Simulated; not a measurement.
# Na2O8V2Ca2, PBE: a self-consistent calculation at fixed positions

Program: an electronic-structure code (development build), plane waves with its own PAW datasets. The cell is strained, with displaced atoms. It was generated, and needn't be a real material.

## Input

Lengths are in Å, energies in eV and positions fractional. Keys for the starting density, mixing and convergence are left out.

```yaml
crystal:
  lattice:
    - [3.01176867, 4.68063388, 0.00878447]
    - [3.18981464, -4.79336747, -0.08662392]
    - [0.09462939, -0.07344024, -7.32476125]
  atoms:
    - { symbol: Na, position: [0.50937763, 0.48264629, 0.00439555] }
    - { symbol: Na, position: [0.49397419, 0.50975171, 0.50301772] }
    - { symbol: O, position: [0.25252087, 0.75739165, 0.43892498] }
    - { symbol: O, position: [0.73868569, 0.22709324, 0.94164947] }
    - { symbol: O, position: [0.74010682, 0.26220181, 0.55792099] }
    - { symbol: O, position: [0.24021671, 0.73781872, 0.04346219] }
    - { symbol: O, position: [0.71306641, 0.82613599, 0.7539629] }
    - { symbol: O, position: [0.29697119, 0.17500086, 0.25777062] }
    - { symbol: O, position: [0.82419265, 0.72128833, 0.26092148] }
    - { symbol: O, position: [0.18034729, 0.28685806, 0.75016605] }
    - { symbol: V, position: [0.84662004, 0.13178862, 0.76767681] }
    - { symbol: V, position: [0.13948637, 0.8399153, 0.25637544] }
    - { symbol: Ca, position: [0.16791601, 0.83088535, 0.75253696] }
    - { symbol: Ca, position: [0.81199186, 0.13364366, 0.24740558] }
kpoints:
  mp_grid: { grid: [4, 4, 3], shift: [0.0, 0.5, 0.5] }
magnetization:
  spin_polarized: false
scf:
  occupations: { method: fermi_dirac }
  lower_state_search: "off"
hamiltonian:
  pseudopotentials: { kind: paw }
  xc: pbe
basis:
  ecutwfc: 420
```

## Result

- Free energy: -16984.6346 eV per cell, -1213.1882 eV per atom (its zero depends on the PAW datasets)
- Energy extrapolated to zero smearing: -16984.6346 eV per cell
- Valence electrons: 112
- k-points at the start of the run: 24
- Spin: not polarised

Electrons near each atom are the smooth valence density's integral over a sphere (radii in Å: Na 1.40, O 0.95, V 1.40, Ca 1.40). The spheres may overlap, only waves up to 11 Å⁻¹ are summed, and the values aren't ionic charges.

| Atom | Electrons |
|---|---|
| Na 1 | 8.28 |
| Na 2 | 8.32 |
| O 3 | 5.79 |
| O 4 | 5.81 |
| O 5 | 5.58 |
| O 6 | 5.63 |
| O 7 | 5.79 |
| O 8 | 5.64 |
| O 9 | 5.81 |
| O 10 | 5.69 |
| V 11 | 15.24 |
| V 12 | 15.15 |
| Ca 13 | 8.40 |
| Ca 14 | 8.38 |

Long-wave Fourier components of the smooth valence density, as its integral over the cell times exp(-iG·r), in electrons:

| h k l | d, Å | Re | Im |
|---|---|---|---|
| 0 0 1 | 7.322 | 0.75 | 0.33 |
| 0 1 0 | 5.274 | 9.32 | 1.75 |
| 1 0 0 | 5.100 | 5.36 | 1.07 |
| 1 -1 0 | 4.734 | -2.44 | -0.54 |
| 0 1 1 | 4.346 | 13.7 | -2.05 |
| 0 1 -1 | 4.216 | -11.2 | -2.07 |
| 1 0 1 | 4.205 | -10.3 | 1.70 |
| 1 0 -1 | 4.165 | 11.7 | 1.59 |
| 1 -1 -1 | 4.011 | 19.1 | 1.24 |
| 1 -1 1 | 3.941 | -20.7 | 1.21 |
| 0 0 2 | 3.661 | -21.2 | 4.39 |
| 1 1 0 | 3.099 | 41.6 | 6.34 |
| 0 1 2 | 3.054 | -32.9 | 1.70 |
| 1 0 2 | 2.988 | -30.0 | 1.11 |

This state isn't known to be the ground state.
